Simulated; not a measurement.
# Y3Ga3Mg3, r2SCAN: a self-consistent calculation at fixed positions

Program: an electronic-structure code (development build), plane waves with its own PAW datasets. The cell is disordered. It was generated, and needn't be a real material.

## Input

Lengths are in Å, energies in eV and positions fractional. Keys for the starting density, mixing and convergence are left out.

```yaml
crystal:
  lattice:
    - [5.105528, -0.915241, -0.73916]
    - [0.741129, 6.528523, -0.727385]
    - [-0.314651, -0.218599, 6.289902]
  atoms:
    - { symbol: "Y", position: [0.586981, 0.983723, 0.152218] }
    - { symbol: "Y", position: [0.927979, 0.561063, 0.93769] }
    - { symbol: "Y", position: [0.473495, 0.478343, 0.220473] }
    - { symbol: Ga, position: [0.621933, 0.211253, 0.603916] }
    - { symbol: Ga, position: [0.949458, 0.586376, 0.489946] }
    - { symbol: Ga, position: [0.054841, 0.171653, 0.079703] }
    - { symbol: Mg, position: [0.398698, 0.55354, 0.690868] }
    - { symbol: Mg, position: [0.155263, 0.914602, 0.761267] }
    - { symbol: Mg, position: [0.125422, 0.888716, 0.330348] }
kpoints:
  mp_grid: { grid: [4, 3, 3], shift: [0.5, 0.0, 0.0] }
magnetization:
  spin_polarized: false
scf:
  occupations: { method: fermi_dirac }
  lower_state_search: "off"
hamiltonian:
  pseudopotentials: { kind: paw }
  xc: r2scan
basis:
  ecutwfc: 500
```

## Result

- Free energy: -28727.5744 eV per cell, -3191.9527 eV per atom (its zero depends on the PAW datasets)
- Energy extrapolated to zero smearing: -28727.4914 eV per cell
- Valence electrons: 102
- k-points at the start of the run: 18
- Spin: not polarised

Electrons near each atom are the smooth valence density's integral over a sphere (radii in Å: Y 1.40, Ga 1.40, Mg 1.40). The spheres may overlap, only waves up to 11 Å⁻¹ are summed, and the values aren't ionic charges.

| Atom | Electrons |
|---|---|
| Y 1 | 8.92 |
| Y 2 | 8.96 |
| Y 3 | 8.95 |
| Ga 4 | 11.84 |
| Ga 5 | 12.21 |
| Ga 6 | 12.18 |
| Mg 7 | 9.16 |
| Mg 8 | 9.10 |
| Mg 9 | 9.17 |

Long-wave Fourier components of the smooth valence density, as the integral over the cell of the density times exp(-iG·r), in electrons:

| h k l | d, Å | Re | Im |
|---|---|---|---|
| 0 1 0 | 6.516 | -3.95 | 0.71 |
| 0 0 1 | 6.114 | -2.75 | -2.41 |
| 1 0 0 | 5.135 | 9.58 | -4.36 |
| 0 1 -1 | 4.868 | 10.1 | 1.63 |
| 1 0 -1 | 4.369 | 5.09 | -1.38 |
| 1 -1 0 | 4.194 | -5.65 | -16.8 |
| 0 1 1 | 4.138 | 7.05 | -13.3 |
| 1 1 0 | 3.890 | 12.7 | 3.71 |
| 1 1 -1 | 3.715 | -1.73 | -23.7 |
| 1 0 1 | 3.604 | 6.12 | -6.72 |
| 1 -1 -1 | 3.549 | 6.28 | 24.3 |
| 1 -1 1 | 3.375 | 17.8 | 8.30 |
| 0 2 0 | 3.258 | 16.3 | -13.1 |
| 0 2 -1 | 3.090 | -3.35 | 4.02 |

This state isn't known to be the ground state.
